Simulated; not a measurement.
# Sm2Ru5Ga9, PBE: a self-consistent calculation at fixed positions

Program: an electronic-structure code (development build), plane waves with its own PAW datasets. The cell is strained, with displaced atoms. It was generated, and needn't be a real material.

## Input

Lengths are in Å, energies in eV and positions fractional. Keys for the starting density, mixing and convergence are left out.

```yaml
crystal:
  lattice:
    - [-0.012152, 6.170887, 0.071739]
    - [6.200908, -0.012152, 0.114176]
    - [2.969151, 3.000685, -6.42121]
  symmetry: { detect: false, time_reversal: true }
  atoms:
    - { symbol: Sm, position: [0.506568, 0.0034, 0.972481], spin: 5.0 }
    - { symbol: Sm, position: [0.996123, 0.498884, 0.025964], spin: -5.0 }
    - { symbol: Ru, position: [0.193372, 0.18967, 0.653102], spin: 2.0 }
    - { symbol: Ru, position: [0.814396, 0.842155, 0.387382], spin: -2.0 }
    - { symbol: Ru, position: [0.741132, 0.250484, 0.5481], spin: 2.0 }
    - { symbol: Ru, position: [0.231352, 0.776377, 0.488133], spin: -2.0 }
    - { symbol: Ru, position: [0.513392, 0.514356, 0.004061], spin: 2.0 }
    - { symbol: Ga, position: [0.454811, 0.42615, 0.742824] }
    - { symbol: Ga, position: [0.467748, 0.857612, 0.700045] }
    - { symbol: Ga, position: [0.869376, 0.877572, 0.666872] }
    - { symbol: Ga, position: [0.885256, 0.422937, 0.679791] }
    - { symbol: Ga, position: [0.575568, 0.169417, 0.288671] }
    - { symbol: Ga, position: [0.554382, 0.510014, 0.338278] }
    - { symbol: Ga, position: [0.129644, 0.557275, 0.298438] }
    - { symbol: Ga, position: [0.159557, 0.113126, 0.309151] }
    - { symbol: Ga, position: [0.973174, 0.004234, 0.019034] }
kpoints:
  mp_grid: { grid: [3, 3, 3], shift: [0.0, 0.5, 0.5] }
magnetization:
  spin_polarized: true
scf:
  occupations: { method: fermi_dirac }
  lower_state_search: "off"
hamiltonian:
  pseudopotentials: { kind: paw }
  xc: pbe
basis:
  ecutwfc: 420
```

## Result

- Free energy: -79931.3337 eV per cell, -4995.7084 eV per atom (its zero depends on the PAW datasets)
- Energy extrapolated to zero smearing: -79931.0353 eV per cell
- Valence electrons: 229
- k-points at the start of the run: 14
- Spin: collinear

Electrons near each atom are the smooth valence density's integral over a sphere (radii in Å: Sm 1.40, Ru 1.40, Ga 1.40). The spheres may overlap, only waves up to 11 Å⁻¹ are summed, and the values aren't ionic charges. The spin moments are the program's own, from other spheres that don't overlap.

| Atom | Electrons | Spin moment, μB |
|---|---|---|
| Sm 1 | 14.02 | 5.35 |
| Sm 2 | 13.96 | -5.38 |
| Ru 3 | 15.22 | 0.03 |
| Ru 4 | 15.35 | 0.01 |
| Ru 5 | 15.78 | -0.04 |
| Ru 6 | 15.45 | 0.01 |
| Ru 7 | 15.29 | 0.00 |
| Ga 8 | 12.61 | 0.01 |
| Ga 9 | 12.55 | 0.01 |
| Ga 10 | 12.81 | 0.00 |
| Ga 11 | 12.99 | 0.00 |
| Ga 12 | 12.48 | 0.00 |
| Ga 13 | 12.43 | 0.00 |
| Ga 14 | 12.41 | -0.01 |
| Ga 15 | 12.74 | 0.00 |
| Ga 16 | 12.24 | 0.00 |

Long-wave Fourier components of the smooth valence density, as its integral over the cell times exp(-iG·r), in electrons:

| h k l | d, Å | Re | Im |
|---|---|---|---|
| 0 0 1 | 6.509 | -25.8 | 4.19 |
| 0 1 0 | 5.679 | -0.35 | -7.21 |
| 1 0 0 | 5.627 | -4.18 | 5.27 |
| 1 0 1 | 5.524 | -13.7 | -8.23 |
| 0 1 1 | 5.516 | -4.62 | 1.51 |
| 1 -1 0 | 4.383 | 4.64 | -4.53 |
| 1 1 1 | 4.362 | 6.92 | -6.53 |
| 1 1 0 | 3.699 | 11.1 | 5.66 |
| 1 -1 1 | 3.652 | -2.50 | 5.71 |
| 0 1 -1 | 3.619 | -11.1 | -4.38 |
| 1 -1 -1 | 3.619 | 11.9 | 6.01 |
| 1 0 -1 | 3.590 | -4.17 | 3.90 |
| 1 1 2 | 3.553 | 3.98 | 1.43 |
| 1 0 2 | 3.510 | 13.3 | -7.46 |

This state isn't known to be the ground state. An open f shell has many self-consistent states, and a run often ends in a higher one.
